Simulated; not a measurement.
# RbGdS2, r2SCAN: a self-consistent calculation at fixed positions

Program: an electronic-structure code (development build), plane waves with its own PAW datasets. The cell matches entry 4004090 of the Crystallography Open Database, at 0.980 times its volume per atom.

## Input

Lengths are in Å, energies in eV and positions fractional. Keys for the starting density, mixing and convergence are left out.

```yaml
crystal:
  lattice:
    - [4.069041, 0.0, 0.0]
    - [-2.034521, 3.523905, 0.0]
    - [-2.034521, 1.174638, 7.57212]
  atoms:
    - { symbol: Rb, position: [0.0, 0.0, 0.0] }
    - { symbol: Gd, position: [0.5, 0.5, 0.5] }
    - { symbol: S, position: [0.2324, 0.7676, 0.6972] }
    - { symbol: S, position: [0.7676, 0.2324, 0.3028] }
kpoints:
  mp_grid: { grid: [5, 5, 3], shift: [0.0, 0.0, 0.5] }
magnetization:
  spin_polarized: false
scf:
  occupations: { method: methfessel_paxton, width: 0.1037 }
hamiltonian:
  pseudopotentials: { kind: paw }
  xc: r2scan
basis:
  ecutwfc: 500
```

## Result

- Free energy: -14435.6752 eV per cell, -3608.9188 eV per atom (its zero depends on the PAW datasets)
- Energy extrapolated to zero smearing: -14435.6743 eV per cell
- Valence electrons: 39
- k-points at the start of the run: 38 (the crystal's symmetry wasn't imposed)
- Spin: not polarised

Electrons near each atom are the smooth valence density's integral over a sphere (radii in Å: Rb 1.40, Gd 1.40, S 1.32). The spheres may overlap, only waves up to 11 Å⁻¹ are summed, and the values aren't ionic charges.

| Atom | Electrons |
|---|---|
| Rb 1 | 7.49 |
| Gd 2 | 15.74 |
| S 3 | 5.39 |
| S 4 | 5.39 |

Long-wave Fourier components of the smooth valence density, as its integral over the cell times exp(-iG·r), in electrons:

| h k l | d, Å | Re | Im |
|---|---|---|---|
| 0 0 1 | 7.572 | -12.0 | 0.00 |
| 0 0 2 | 3.786 | 11.8 | 0.00 |
| 0 1 0 | 3.482 | -5.97 | 0.00 |
| 1 -1 -1 | 3.482 | -5.97 | 0.00 |
| 1 0 0 | 3.482 | -5.97 | 0.00 |
| 0 1 1 | 3.366 | 9.92 | 0.00 |
| 1 -1 0 | 3.366 | 9.89 | 0.00 |
| 1 0 -1 | 3.366 | 9.92 | 0.00 |
| 0 1 -1 | 2.994 | 19.5 | 0.00 |
| 1 -1 -2 | 2.994 | 19.5 | 0.00 |
| 1 0 1 | 2.994 | 19.5 | 0.00 |
| 0 1 2 | 2.784 | -3.60 | 0.00 |
| 1 -1 1 | 2.784 | -3.58 | 0.00 |
| 1 0 -2 | 2.784 | -3.60 | 0.00 |

A later search on this cell and these settings reached a state 5.0 meV per atom lower, so the state above isn't the ground state.
